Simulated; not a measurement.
# Sr2Cd2Ge2, r2SCAN: a self-consistent calculation at fixed positions

Program: an electronic-structure code (development build), plane waves with its own PAW datasets. The cell is a known structure type with other elements put in, at an estimated volume. It was generated, and needn't be a real material.

## Input

Lengths are in Å, energies in eV and positions fractional. Keys for the starting density, mixing and convergence are left out.

```yaml
crystal:
  lattice:
    - [4.699944, 0.0, 0.0]
    - [0.0, 4.699944, 0.0]
    - [0.0, 0.0, 8.034147]
  atoms:
    - { symbol: Sr, position: [0.0, 0.5, 0.168] }
    - { symbol: Sr, position: [0.5, 0.0, 0.832] }
    - { symbol: Cd, position: [0.0, 0.0, 0.0] }
    - { symbol: Cd, position: [0.5, 0.5, 0.0] }
    - { symbol: Ge, position: [0.0, 0.5, 0.708] }
    - { symbol: Ge, position: [0.5, 0.0, 0.292] }
kpoints:
  mp_grid: { grid: [4, 4, 3], shift: [0.5, 0.5, 0.5] }
magnetization:
  spin_polarized: false
scf:
  occupations: { method: methfessel_paxton, width: 0.0539 }
  lower_state_search: "off"
hamiltonian:
  pseudopotentials: { kind: paw }
  xc: r2scan
basis:
  ecutwfc: 500
```

## Result

- Free energy: -32248.1900 eV per cell, -5374.6983 eV per atom (its zero depends on the PAW datasets)
- Energy extrapolated to zero smearing: -32248.1895 eV per cell
- Valence electrons: 88
- k-points at the start of the run: 6
- Spin: not polarised

Electrons near each atom are the smooth valence density's integral over a sphere (radii in Å: Sr 1.40, Cd 1.40, Ge 1.40). The spheres may overlap, only waves up to 11 Å⁻¹ are summed, and the values aren't ionic charges.

| Atom | Electrons |
|---|---|
| Sr 1 | 8.27 |
| Sr 2 | 8.27 |
| Cd 3 | 19.02 |
| Cd 4 | 19.02 |
| Ge 5 | 12.56 |
| Ge 6 | 12.56 |

Long-wave Fourier components of the smooth valence density, as the integral over the cell of the density times exp(-iG·r), in electrons:

| h k l | d, Å | Re | Im |
|---|---|---|---|
| 0 0 1 | 8.034 | 39.3 | 0.00 |
| 0 1 1 | 4.057 | 0.00 | -10.9 |
| 0 1 -1 | 4.057 | 0.00 | 10.9 |
| 1 0 1 | 4.057 | 0.00 | 10.9 |
| 1 0 -1 | 4.057 | 0.00 | -10.9 |
| 0 0 2 | 4.017 | 6.01 | 0.00 |
| 1 1 0 | 3.323 | -1.83 | 0.00 |
| 1 -1 0 | 3.323 | -1.83 | 0.00 |
| 1 1 1 | 3.071 | 27.6 | 0.00 |
| 1 1 -1 | 3.071 | 27.6 | 0.00 |
| 1 -1 1 | 3.071 | 27.6 | 0.00 |
| 1 -1 -1 | 3.071 | 27.6 | 0.00 |
| 0 1 2 | 3.054 | 0.00 | 17.9 |
| 0 1 -2 | 3.054 | 0.00 | -17.9 |

This state isn't known to be the ground state.
